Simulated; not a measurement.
# Hg2Ru4Si2C2, PBE: a self-consistent calculation at fixed positions

Program: an electronic-structure code (development build), plane waves with its own PAW datasets. The cell is a crystal's, with a point defect. It was generated, and needn't be a real material.

## Input

Lengths are in Å, energies in eV and positions fractional. Keys for the starting density, mixing and convergence are left out.

```yaml
crystal:
  lattice:
    - [3.836767, -0.036245, -0.033022]
    - [1.970759, -5.436232, -0.017631]
    - [0.061707, -0.001449, -7.059316]
  atoms:
    - { symbol: Hg, position: [0.059187, 0.878313, 0.746838] }
    - { symbol: Hg, position: [0.968854, 0.074116, 0.254503] }
    - { symbol: Ru, position: [0.633586, 0.662883, 0.449336] }
    - { symbol: Ru, position: [0.314447, 0.316971, 0.944196] }
    - { symbol: Si, position: [0.326969, 0.316239, 0.55923] }
    - { symbol: Ru, position: [0.668238, 0.650758, 0.066742] }
    - { symbol: Ru, position: [0.782617, 0.480637, 0.749512] }
    - { symbol: Si, position: [0.252825, 0.525168, 0.241714] }
    - { symbol: C, position: [0.479211, 0.005058, 0.998196] }
    - { symbol: C, position: [0.500745, 0.990605, 0.496612] }
kpoints:
  mp_grid: { grid: [5, 4, 3], shift: [0.0, 0.0, 0.0] }
magnetization:
  spin_polarized: false
scf:
  occupations: { method: fermi_dirac }
  lower_state_search: "off"
hamiltonian:
  pseudopotentials: { kind: paw }
  xc: pbe
basis:
  ecutwfc: 420
```

## Result

- Free energy: -52908.3296 eV per cell, -5290.8330 eV per atom (its zero depends on the PAW datasets)
- Energy extrapolated to zero smearing: -52908.2289 eV per cell
- Valence electrons: 120
- k-points at the start of the run: 31
- Spin: not polarised

Electrons near each atom are the smooth valence density's integral over a sphere (radii in Å: Hg 1.40, Ru 1.40, Si 1.40, C 1.06). The spheres may overlap, only waves up to 11 Å⁻¹ are summed, and the values aren't ionic charges.

| Atom | Electrons |
|---|---|
| Hg 1 | 18.56 |
| Hg 2 | 18.54 |
| Ru 3 | 15.74 |
| Ru 4 | 15.87 |
| Si 5 | 3.93 |
| Ru 6 | 15.61 |
| Ru 7 | 15.65 |
| Si 8 | 3.93 |
| C 9 | 4.02 |
| C 10 | 3.94 |

Long-wave Fourier components of the smooth valence density, as its integral over the cell times exp(-iG·r), in electrons:

| h k l | d, Å | Re | Im |
|---|---|---|---|
| 0 0 1 | 7.059 | 9.35 | 6.96 |
| 0 1 0 | 5.417 | -3.38 | 10.8 |
| 0 1 1 | 4.298 | -9.14 | -19.8 |
| 0 1 -1 | 4.297 | -1.11 | 0.05 |
| 1 1 0 | 3.638 | 4.35 | -19.7 |
| 1 0 0 | 3.594 | 6.01 | 12.8 |
| 0 0 2 | 3.529 | -9.57 | 4.47 |
| 1 1 1 | 3.256 | -14.4 | 5.37 |
| 1 0 1 | 3.224 | 3.74 | -3.12 |
| 1 1 -1 | 3.212 | -0.61 | 8.53 |
| 1 0 -1 | 3.182 | -7.58 | -11.3 |
| 0 1 2 | 2.957 | -9.30 | 2.10 |
| 0 1 -2 | 2.957 | -22.4 | 2.78 |
| 0 2 0 | 2.709 | 7.32 | -4.86 |

This state isn't known to be the ground state.
